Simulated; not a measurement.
# Si2Pd2Th, r2SCAN: a self-consistent calculation at fixed positions

Program: an electronic-structure code (development build), plane waves with its own PAW datasets. The cell is a known structure type with other elements put in, at an estimated volume. It was generated, and needn't be a real material.

## Input

Lengths are in Å, energies in eV and positions fractional. Keys for the starting density, mixing and convergence are left out.

```yaml
crystal:
  lattice:
    - [0.0, 4.201123, 0.0]
    - [4.201123, 0.0, 0.0]
    - [2.100562, 2.100562, -4.830141]
  atoms:
    - { symbol: Si, position: [0.375, 0.375, 0.25] }
    - { symbol: Si, position: [0.625, 0.625, 0.75] }
    - { symbol: Pd, position: [0.75, 0.25, 0.5] }
    - { symbol: Pd, position: [0.25, 0.75, 0.5] }
    - { symbol: Th, position: [0.0, 0.0, 0.0] }
kpoints:
  mp_grid: { grid: [5, 5, 4], shift: [0.5, 0.5, 0.0] }
magnetization:
  spin_polarized: false
scf:
  occupations: { method: fermi_dirac }
  lower_state_search: "off"
hamiltonian:
  pseudopotentials: { kind: paw }
  xc: r2scan
basis:
  ecutwfc: 500
```

## Result

- Free energy: -28498.8990 eV per cell, -5699.7798 eV per atom (its zero depends on the PAW datasets)
- Energy extrapolated to zero smearing: -28498.8746 eV per cell
- Valence electrons: 56
- k-points at the start of the run: 33
- Spin: not polarised

Electrons near each atom are the smooth valence density's integral over a sphere (radii in Å: Si 1.40, Pd 1.40, Th 1.40). The spheres may overlap, only waves up to 11 Å⁻¹ are summed, and the values aren't ionic charges.

| Atom | Electrons |
|---|---|
| Si 1 | 3.82 |
| Si 2 | 3.82 |
| Pd 3 | 17.72 |
| Pd 4 | 17.72 |
| Th 5 | 8.51 |

Long-wave Fourier components of the smooth valence density, as its integral over the cell times exp(-iG·r), in electrons:

| h k l | d, Å | Re | Im |
|---|---|---|---|
| 0 0 1 | 4.830 | -22.7 | 0.00 |
| 0 1 0 | 3.853 | 3.08 | 0.00 |
| 0 1 1 | 3.853 | 3.08 | 0.00 |
| 1 0 0 | 3.853 | 3.08 | 0.00 |
| 1 0 1 | 3.853 | 3.08 | 0.00 |
| 1 1 1 | 2.971 | -17.5 | 0.00 |
| 1 -1 0 | 2.971 | -17.4 | 0.00 |
| 0 1 2 | 2.556 | 3.35 | 0.00 |
| 0 1 -1 | 2.556 | 3.35 | 0.00 |
| 1 0 2 | 2.556 | 3.35 | 0.00 |
| 1 0 -1 | 2.556 | 3.35 | 0.00 |
| 1 1 0 | 2.530 | 22.4 | 0.00 |
| 1 -1 1 | 2.530 | 22.4 | 0.00 |
| 1 -1 -1 | 2.530 | 22.4 | 0.00 |

This state isn't known to be the ground state.
